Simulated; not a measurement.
# CeIr2B2, PBE: a self-consistent calculation at fixed positions

Program: an electronic-structure code (development build), plane waves with its own PAW datasets. The cell is a known structure type with other elements put in, at an estimated volume. It was generated, and needn't be a real material.

## Input

Lengths are in Å, energies in eV and positions fractional. Keys for the starting density, mixing and convergence are left out.

```yaml
crystal:
  lattice:
    - [0.0, 3.778759, 0.0]
    - [3.778759, 0.0, 0.0]
    - [1.889379, 1.889379, -4.620816]
  atoms:
    - { symbol: Ce, position: [0.0, 0.0, 0.0], spin: 1, spin_axis: [-0.43472, 0.7817, 0.44717] }
    - { symbol: Ir, position: [0.75, 0.25, 0.5], spin: 1, spin_axis: [0.69737, -0.00215, -0.71671] }
    - { symbol: Ir, position: [0.25, 0.75, 0.5], spin: 1, spin_axis: [0.9636, -0.19366, 0.18428] }
    - { symbol: B, position: [0.375, 0.375, 0.25] }
    - { symbol: B, position: [0.625, 0.625, 0.75] }
kpoints:
  mp_grid: { grid: [5, 5, 4], shift: [0.5, 0.5, 0.0] }
magnetization:
  noncollinear: true
  spin_orbit: false
scf:
  occupations: { method: fermi_dirac }
hamiltonian:
  pseudopotentials: { kind: paw }
  xc: pbe
basis:
  ecutwfc: 420
```

## Result

- Free energy: -30760.9328 eV per cell, -6152.1866 eV per atom (its zero depends on the PAW datasets)
- Energy extrapolated to zero smearing: -30760.8712 eV per cell
- Valence electrons: 52
- k-points at the start of the run: 55
- Spin: spinor wavefunctions, with every site's spin moment under 0.01 μB

Electrons near each atom are the smooth valence density's integral over a sphere (radii in Å: Ce 1.40, Ir 1.40, B 1.15). The spheres may overlap, only waves up to 11 Å⁻¹ are summed, and the values aren't ionic charges.

| Atom | Electrons |
|---|---|
| Ce 1 | 9.54 |
| Ir 2 | 16.51 |
| Ir 3 | 16.51 |
| B 4 | 3.00 |
| B 5 | 3.00 |

Long-wave Fourier components of the smooth valence density, as its integral over the cell times exp(-iG·r), in electrons:

| h k l | d, Å | Re | Im |
|---|---|---|---|
| 0 0 1 | 4.621 | -19.0 | 0.00 |
| 0 1 0 | 3.498 | 3.42 | 0.00 |
| 0 1 1 | 3.498 | 3.42 | 0.00 |
| 1 0 0 | 3.498 | 3.42 | 0.00 |
| 1 0 1 | 3.498 | 3.42 | 0.00 |
| 1 -1 0 | 2.672 | -11.7 | 0.00 |
| 1 1 1 | 2.672 | -11.7 | 0.00 |
| 0 1 -1 | 2.388 | 3.94 | 0.00 |
| 1 0 -1 | 2.388 | 3.94 | 0.00 |
| 0 1 2 | 2.388 | 3.94 | 0.00 |
| 1 0 2 | 2.388 | 3.94 | 0.00 |
| 1 1 0 | 2.313 | 16.9 | 0.00 |
| 1 -1 1 | 2.313 | 16.9 | 0.00 |
| 1 -1 -1 | 2.313 | 16.9 | 0.00 |

This state isn't known to be the ground state. An open f shell has many self-consistent states, and a run often ends in a higher one.
